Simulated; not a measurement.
# Fe4Y2, r2SCAN: a self-consistent calculation at fixed positions

Program: an electronic-structure code (development build), plane waves with its own PAW datasets. The cell is a known structure type with other elements put in, at an estimated volume. It was generated, and needn't be a real material.

## Input

Lengths are in Å, energies in eV and positions fractional. Keys for the starting density, mixing and convergence are left out.

```yaml
crystal:
  lattice:
    - [0.0, 3.758392, 3.758392]
    - [3.758392, 0.0, 3.758392]
    - [3.758392, 3.758392, 0.0]
  atoms:
    - { symbol: Fe, position: [0.625, 0.625, 0.625] }
    - { symbol: Fe, position: [0.125, 0.625, 0.625] }
    - { symbol: Fe, position: [0.625, 0.625, 0.125] }
    - { symbol: Fe, position: [0.625, 0.125, 0.625] }
    - { symbol: "Y", position: [0.0, 0.0, 0.0] }
    - { symbol: "Y", position: [0.25, 0.25, 0.25] }
kpoints:
  mp_grid: { grid: [4, 4, 4], shift: [0.0, 0.0, 0.0] }
magnetization:
  spin_polarized: false
scf:
  occupations: { method: fermi_dirac, width: 0.095 }
  lower_state_search: "off"
hamiltonian:
  pseudopotentials: { kind: paw }
  xc: r2scan
basis:
  ecutwfc: 500
```

## Result

- Free energy: -25658.8749 eV per cell, -4276.4792 eV per atom (its zero depends on the PAW datasets)
- Energy extrapolated to zero smearing: -25658.6859 eV per cell
- Valence electrons: 86
- k-points at the start of the run: 8
- Spin: not polarised

Electrons near each atom are the smooth valence density's integral over a sphere (radii in Å: Fe 1.40, Y 1.40). The spheres may overlap, only waves up to 11 Å⁻¹ are summed, and the values aren't ionic charges.

| Atom | Electrons |
|---|---|
| Fe 1 | 15.56 |
| Fe 2 | 15.56 |
| Fe 3 | 15.56 |
| Fe 4 | 15.56 |
| Y 5 | 8.95 |
| Y 6 | 8.95 |

Long-wave Fourier components of the smooth valence density, as its integral over the cell times exp(-iG·r), in electrons:

| h k l | d, Å | Re | Im |
|---|---|---|---|
| 0 0 1 | 4.340 | -11.7 | 11.7 |
| 0 1 0 | 4.340 | -11.7 | 11.7 |
| 1 0 0 | 4.340 | -11.7 | 11.7 |
| 1 1 1 | 4.340 | -11.7 | -11.7 |
| 0 1 -1 | 2.658 | 8.91 | 0.00 |
| 1 0 -1 | 2.658 | 8.91 | 0.00 |
| 1 1 2 | 2.658 | 8.91 | 0.00 |
| 1 2 1 | 2.658 | 8.91 | 0.00 |
| 1 -1 0 | 2.658 | 8.91 | 0.00 |
| 2 1 1 | 2.658 | 8.91 | 0.00 |
| 0 1 2 | 2.266 | 16.8 | 16.8 |
| 0 2 1 | 2.266 | 16.8 | 16.8 |
| 1 0 2 | 2.266 | 16.8 | 16.8 |
| 1 1 -1 | 2.266 | 16.8 | -16.8 |

This state isn't known to be the ground state.
